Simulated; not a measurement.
# O2LiCr, PBE: a self-consistent calculation at fixed positions

Program: an electronic-structure code (development build), plane waves with its own PAW datasets. The cell is disordered. It was generated, and needn't be a real material.

## Input

Lengths are in Å, energies in eV and positions fractional. Keys for the starting density, mixing and convergence are left out.

```yaml
crystal:
  lattice:
    - [3.521563, 0.433488, -0.136571]
    - [-0.201223, 3.260986, 0.262279]
    - [0.084301, 0.562462, 3.433828]
  atoms:
    - { symbol: O, position: [0.265653, 0.488078, 0.176069] }
    - { symbol: O, position: [0.923384, 0.816556, 0.253175] }
    - { symbol: Li, position: [0.418045, 0.901968, 0.511186] }
    - { symbol: Cr, position: [0.905863, 0.323234, 0.760753] }
kpoints:
  mp_grid: { grid: [5, 6, 5], shift: [0.0, 0.0, 0.0] }
magnetization:
  spin_polarized: false
scf:
  occupations: { method: fermi_dirac }
  lower_state_search: "off"
hamiltonian:
  pseudopotentials: { kind: paw }
  xc: pbe
basis:
  ecutwfc: 420
```

## Result

- Free energy: -4712.4841 eV per cell, -1178.1210 eV per atom (its zero depends on the PAW datasets)
- Energy extrapolated to zero smearing: -4712.3917 eV per cell
- Valence electrons: 29
- k-points at the start of the run: 76
- Spin: not polarised

Electrons near each atom are the smooth valence density's integral over a sphere (radii in Å: O 0.95, Li 1.40, Cr 1.40). The spheres may overlap, only waves up to 11 Å⁻¹ are summed, and the values aren't ionic charges.

| Atom | Electrons |
|---|---|
| O 1 | 5.55 |
| O 2 | 5.60 |
| Li 3 | 3.56 |
| Cr 4 | 13.23 |

Long-wave Fourier components of the smooth valence density, as the integral over the cell of the density times exp(-iG·r), in electrons:

| h k l | d, Å | Re | Im |
|---|---|---|---|
| 1 0 0 | 3.545 | 10.4 | 2.14 |
| 0 0 1 | 3.380 | 0.71 | 1.30 |
| 0 1 0 | 3.178 | -5.34 | -3.76 |
| 0 1 1 | 2.652 | 7.46 | -3.57 |
| 1 0 -1 | 2.456 | 7.65 | -4.24 |
| 1 1 0 | 2.437 | 0.15 | -2.13 |
| 1 0 1 | 2.436 | -4.34 | 3.10 |
| 1 -1 0 | 2.301 | -4.64 | 5.30 |
| 1 1 1 | 2.167 | 14.1 | 3.31 |
| 1 -1 -1 | 2.082 | 3.86 | 10.7 |
| 0 1 -1 | 2.081 | -11.6 | 0.06 |
| 1 1 -1 | 1.829 | -10.1 | 1.13 |
| 2 0 0 | 1.772 | 1.82 | 9.04 |
| 1 -1 1 | 1.762 | -1.06 | -6.20 |

This state isn't known to be the ground state. Spin polarisation was switched off, and a magnetic state may lie much lower.
